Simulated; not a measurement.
# GaCu, PBE: a self-consistent calculation at fixed positions

Program: an electronic-structure code (development build), plane waves with its own PAW datasets. The system is an isolated atom, molecule or cluster in a periodic box.

## Input

Lengths are in Å, energies in eV and positions fractional. Keys for the starting density, mixing and convergence are left out.

```yaml
crystal:
  lattice:
    - [11.208626, 0.0, 0.0]
    - [0.0, 12.783501, 0.0]
    - [0.0, 0.0, 9.932181]
  atoms:
    - { symbol: Ga, position: [0.001316, 0.183117, 0.172464] }
    - { symbol: Cu, position: [0.049571, 0.995618, 0.145313] }
kpoints:
  mp_grid: { grid: [1, 1, 1], shift: [0.0, 0.0, 0.0] }
magnetization:
  spin_polarized: false
scf:
  occupations: { method: fermi_dirac }
  lower_state_search: "off"
hamiltonian:
  pseudopotentials: { kind: paw }
  xc: pbe
basis:
  ecutwfc: 420
```

## Result

- Free energy: -10404.5773 eV per cell, -5202.2886 eV per atom (its zero depends on the PAW datasets)
- Energy extrapolated to zero smearing: -10404.5769 eV per cell
- Valence electrons: 32
- k-points at the start of the run: 1
- Spin: not polarised

Electrons near each atom are the smooth valence density's integral over a sphere (radii in Å: Ga 1.40, Cu 1.40). The spheres may overlap, only waves up to 11 Å⁻¹ are summed, and the values aren't ionic charges.

| Atom | Electrons |
|---|---|
| Ga 1 | 11.57 |
| Cu 2 | 18.14 |

Long-wave Fourier components of the smooth valence density, as its integral over the cell times exp(-iG·r), in electrons:

| h k l | d, Å | Re | Im |
|---|---|---|---|
| 0 1 0 | 12.784 | 23.9 | -10.9 |
| 1 0 0 | 11.209 | 30.2 | -5.82 |
| 0 0 1 | 9.932 | 17.1 | -25.6 |
| 1 1 0 | 8.428 | 22.5 | -16.3 |
| 1 -1 0 | 8.428 | 22.3 | 4.91 |
| 0 1 1 | 7.843 | 4.12 | -23.6 |
| 0 1 -1 | 7.843 | 22.8 | 13.9 |
| 1 0 1 | 7.434 | 11.7 | -27.7 |
| 1 0 -1 | 7.434 | 20.6 | 20.8 |
| 1 1 1 | 6.426 | -0.81 | -25.8 |
| 1 1 -1 | 6.426 | 26.1 | 9.58 |
| 1 -1 1 | 6.426 | 17.3 | -16.2 |
| 1 -1 -1 | 6.426 | 7.86 | 18.9 |
| 0 2 0 | 6.392 | 10.2 | -7.63 |

This state isn't known to be the ground state.
